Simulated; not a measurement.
# Se4Co3, r2SCAN: a self-consistent calculation at fixed positions

Program: an electronic-structure code (development build), plane waves with its own PAW datasets. The cell is strained, with displaced atoms. It was generated, and needn't be a real material.

## Input

Lengths are in Å, energies in eV and positions fractional. Keys for the starting density, mixing and convergence are left out.

```yaml
crystal:
  lattice:
    - [0.002481, 3.722863, 0.000412]
    - [6.16413, -1.85729, -0.02556]
    - [3.128588, 0.00147, -5.55105]
  atoms:
    - { symbol: Se, position: [0.674293, 0.25868, 0.040446] }
    - { symbol: Se, position: [0.393126, 0.789901, 0.956604] }
    - { symbol: Se, position: [0.166707, 0.319503, 0.521625] }
    - { symbol: Se, position: [0.879598, 0.714242, 0.47185] }
    - { symbol: Co, position: [0.501905, 0.961332, 0.524785], spin: 3.0 }
    - { symbol: Co, position: [0.753604, 0.503297, 0.231635], spin: 3.0 }
    - { symbol: Co, position: [0.31581, 0.47525, 0.789772], spin: 3.0 }
kpoints:
  mp_grid: { grid: [5, 4, 3], shift: [0.0, 0.5, 0.0] }
magnetization:
  spin_polarized: true
scf:
  occupations: { method: fermi_dirac }
hamiltonian:
  pseudopotentials: { kind: paw }
  xc: r2scan
basis:
  ecutwfc: 500
```

## Result

- Free energy: -37308.1872 eV per cell, -5329.7410 eV per atom (its zero depends on the PAW datasets)
- Energy extrapolated to zero smearing: -37308.1292 eV per cell
- Valence electrons: 115
- k-points at the start of the run: 30
- Spin: collinear
- Total spin moment of the cell: about 3.5 μB

Electrons near each atom are the smooth valence density's integral over a sphere (radii in Å: Se 1.40, Co 1.39). The spheres may overlap, only waves up to 11 Å⁻¹ are summed, and the values aren't ionic charges. The spin moments are the program's own, from other spheres that don't overlap.

| Atom | Electrons | Spin moment, μB |
|---|---|---|
| Se 1 | 15.13 | -0.08 |
| Se 2 | 15.04 | -0.10 |
| Se 3 | 15.11 | -0.09 |
| Se 4 | 15.13 | -0.08 |
| Co 5 | 16.31 | 2.01 |
| Co 6 | 16.72 | 0.80 |
| Co 7 | 16.79 | 1.13 |

Long-wave Fourier components of the smooth valence density, as the integral over the cell of the density times exp(-iG·r), in electrons:

| h k l | d, Å | Re | Im |
|---|---|---|---|
| 0 0 1 | 5.538 | -10.1 | 1.69 |
| 0 1 1 | 5.415 | -9.60 | -1.77 |
| 0 1 0 | 5.359 | -21.8 | 2.17 |
| 1 0 0 | 3.518 | -18.7 | 2.34 |
| 1 -1 0 | 3.515 | -12.6 | 1.92 |
| 1 0 1 | 3.215 | 15.8 | -5.71 |
| 1 -1 -1 | 3.213 | 14.1 | -5.34 |
| 0 1 2 | 3.185 | 14.9 | -0.41 |
| 0 1 -1 | 3.150 | -6.92 | -7.70 |
| 0 2 1 | 3.083 | -18.0 | -0.60 |
| 1 0 -1 | 2.773 | -43.2 | 11.5 |
| 1 -1 1 | 2.771 | -42.3 | 3.89 |
| 0 0 2 | 2.769 | 26.4 | 0.45 |
| 1 1 1 | 2.743 | 25.6 | -4.86 |

This state isn't known to be the ground state.
